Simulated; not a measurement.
# NiN2C2S3, r2SCAN: a self-consistent calculation at fixed positions

Program: an electronic-structure code (development build), plane waves with its own PAW datasets. The cell is a crystal's, with a point defect. It was generated, and needn't be a real material.

## Input

Lengths are in Å, energies in eV and positions fractional. Keys for the starting density, mixing and convergence are left out.

```yaml
crystal:
  lattice:
    - [-0.035473, 3.785814, -0.006781]
    - [5.769618, -1.944402, 0.099378]
    - [1.922536, -0.007162, -5.985894]
  atoms:
    - { symbol: Ni, position: [0.988631, 0.992782, 0.994644] }
    - { symbol: "N", position: [0.857447, 0.738833, 0.823356] }
    - { symbol: "N", position: [0.126747, 0.274188, 0.160679] }
    - { symbol: C, position: [0.769874, 0.536881, 0.785461] }
    - { symbol: C, position: [0.255087, 0.474117, 0.208437] }
    - { symbol: S, position: [0.631395, 0.255548, 0.732015] }
    - { symbol: S, position: [0.402058, 0.76023, 0.244949] }
    - { symbol: S, position: [0.739969, 0.995734, 0.480874] }
kpoints:
  mp_grid: { grid: [5, 3, 3], shift: [0.5, 0.5, 0.0] }
magnetization:
  spin_polarized: false
scf:
  occupations: { method: fermi_dirac }
  lower_state_search: "off"
hamiltonian:
  pseudopotentials: { kind: paw }
  xc: r2scan
basis:
  ecutwfc: 500
```

## Result

- Free energy: -9828.7558 eV per cell, -1228.5945 eV per atom (its zero depends on the PAW datasets)
- Energy extrapolated to zero smearing: -9828.6451 eV per cell
- Valence electrons: 54
- k-points at the start of the run: 23
- Spin: not polarised

Electrons near each atom are the smooth valence density's integral over a sphere (radii in Å: Ni 1.38, N 1.02, C 1.06, S 1.32). The spheres may overlap, only waves up to 11 Å⁻¹ are summed, and the values aren't ionic charges.

| Atom | Electrons |
|---|---|
| Ni 1 | 17.29 |
| N 2 | 5.11 |
| N 3 | 5.04 |
| C 4 | 4.40 |
| C 5 | 4.37 |
| S 6 | 5.42 |
| S 7 | 5.51 |
| S 8 | 5.01 |

Long-wave Fourier components of the smooth valence density, as its integral over the cell times exp(-iG·r), in electrons:

| h k l | d, Å | Re | Im |
|---|---|---|---|
| 0 0 1 | 6.017 | 17.4 | 0.23 |
| 0 1 0 | 5.505 | 13.7 | 1.10 |
| 0 1 1 | 4.816 | 9.55 | 0.79 |
| 1 -1 0 | 3.600 | 15.9 | 4.18 |
| 0 1 -1 | 3.578 | 10.5 | 0.78 |
| 1 0 0 | 3.559 | 14.7 | 4.95 |
| 1 -1 -1 | 3.223 | 3.22 | -2.11 |
| 1 0 1 | 3.202 | 4.11 | -1.02 |
| 0 1 2 | 3.036 | 13.8 | 1.93 |
| 0 0 2 | 3.009 | 3.85 | 0.32 |
| 1 -1 1 | 2.972 | 28.2 | -0.65 |
| 1 0 -1 | 2.942 | 27.0 | -2.84 |
| 0 2 1 | 2.833 | 11.7 | 1.10 |
| 0 2 0 | 2.752 | 8.38 | 2.01 |

This state isn't known to be the ground state.
